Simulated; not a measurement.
# Nb2P2S2, PBE +U with spin-orbit coupling: a self-consistent calculation at fixed positions

Program: an electronic-structure code (development build), plane waves with its own PAW datasets. The cell is strained, with displaced atoms. It was generated, and needn't be a real material.

## Input

Lengths are in Å, energies in eV and positions fractional. Keys for the starting density, mixing and convergence are left out.

```yaml
crystal:
  lattice:
    - [0.100711, 0.052418, 4.708258]
    - [3.38881, -0.082862, 0.073279]
    - [1.500884, 5.872522, -2.251592]
  atoms:
    - { symbol: Nb, position: [0.6119, 0.861425, 0.245385], spin: 1, spin_axis: [0.23212, 0.90822, -0.34822] }
    - { symbol: Nb, position: [0.361363, 0.136397, 0.749729], spin: 1, spin_axis: [0.23212, 0.90822, -0.34822] }
    - { symbol: P, position: [0.249069, 0.489298, 0.003747] }
    - { symbol: P, position: [0.763691, 0.496587, 0.002689] }
    - { symbol: S, position: [0.215207, 0.799457, 0.444226] }
    - { symbol: S, position: [0.778614, 0.226046, 0.580053] }
kpoints:
  mp_grid: { grid: [4, 6, 3], shift: [0.0, 0.5, 0.5] }
magnetization:
  noncollinear: true
  spin_orbit: true
scf:
  occupations: { method: fermi_dirac }
hamiltonian:
  pseudopotentials: { kind: paw_fr }
  xc: pbe
  hubbard:
    projectors: all-electron-ortho-atomic
    sites: [{ species: Nb, l: d, u_eff: 1.22 }]
basis:
  ecutwfc: 420
```

## Result

- Free energy: -12423.7088 eV per cell, -2070.6181 eV per atom (its zero depends on the PAW datasets)
- Energy extrapolated to zero smearing: -12423.6557 eV per cell
- Valence electrons: 48
- k-points at the start of the run: 72
- Spin: spinor wavefunctions, with every site's spin moment under 0.01 μB

Electrons near each atom are the smooth valence density's integral over a sphere (radii in Å: Nb 1.40, P 1.39, S 1.32). The spheres may overlap, only waves up to 11 Å⁻¹ are summed, and the values aren't ionic charges.

| Atom | Electrons |
|---|---|
| Nb 1 | 11.52 |
| Nb 2 | 11.61 |
| P 3 | 5.08 |
| P 4 | 4.93 |
| S 5 | 5.53 |
| S 6 | 5.48 |

Eigenvalues of the Hubbard occupation matrices (spin and orbital together):

- Nb 1 4d: 0.36 0.36 0.39 0.39 0.42 0.42 0.45 0.46 0.50 0.51
- Nb 2 4d: 0.36 0.36 0.39 0.39 0.42 0.42 0.45 0.45 0.51 0.51

Long-wave Fourier components of the smooth valence density, as its integral over the cell times exp(-iG·r), in electrons:

| h k l | d, Å | Re | Im |
|---|---|---|---|
| 0 0 1 | 5.934 | -0.82 | 0.53 |
| 1 0 0 | 4.409 | -11.3 | -1.09 |
| 1 0 -1 | 4.338 | -11.2 | -0.74 |
| 0 1 0 | 3.297 | 6.80 | -0.23 |
| 0 1 1 | 3.212 | 8.25 | -0.03 |
| 1 0 1 | 3.064 | 6.45 | 1.12 |
| 1 0 -2 | 2.993 | 6.12 | -0.07 |
| 0 0 2 | 2.967 | -6.45 | -1.12 |
| 1 1 0 | 2.806 | -8.00 | -1.41 |
| 1 -1 -1 | 2.691 | -7.62 | 0.02 |
| 0 1 -1 | 2.636 | -13.6 | -0.09 |
| 1 1 -1 | 2.563 | -2.87 | 0.03 |
| 0 1 2 | 2.511 | -10.8 | 0.22 |
| 1 1 1 | 2.511 | -4.47 | 0.36 |

This state isn't known to be the ground state.
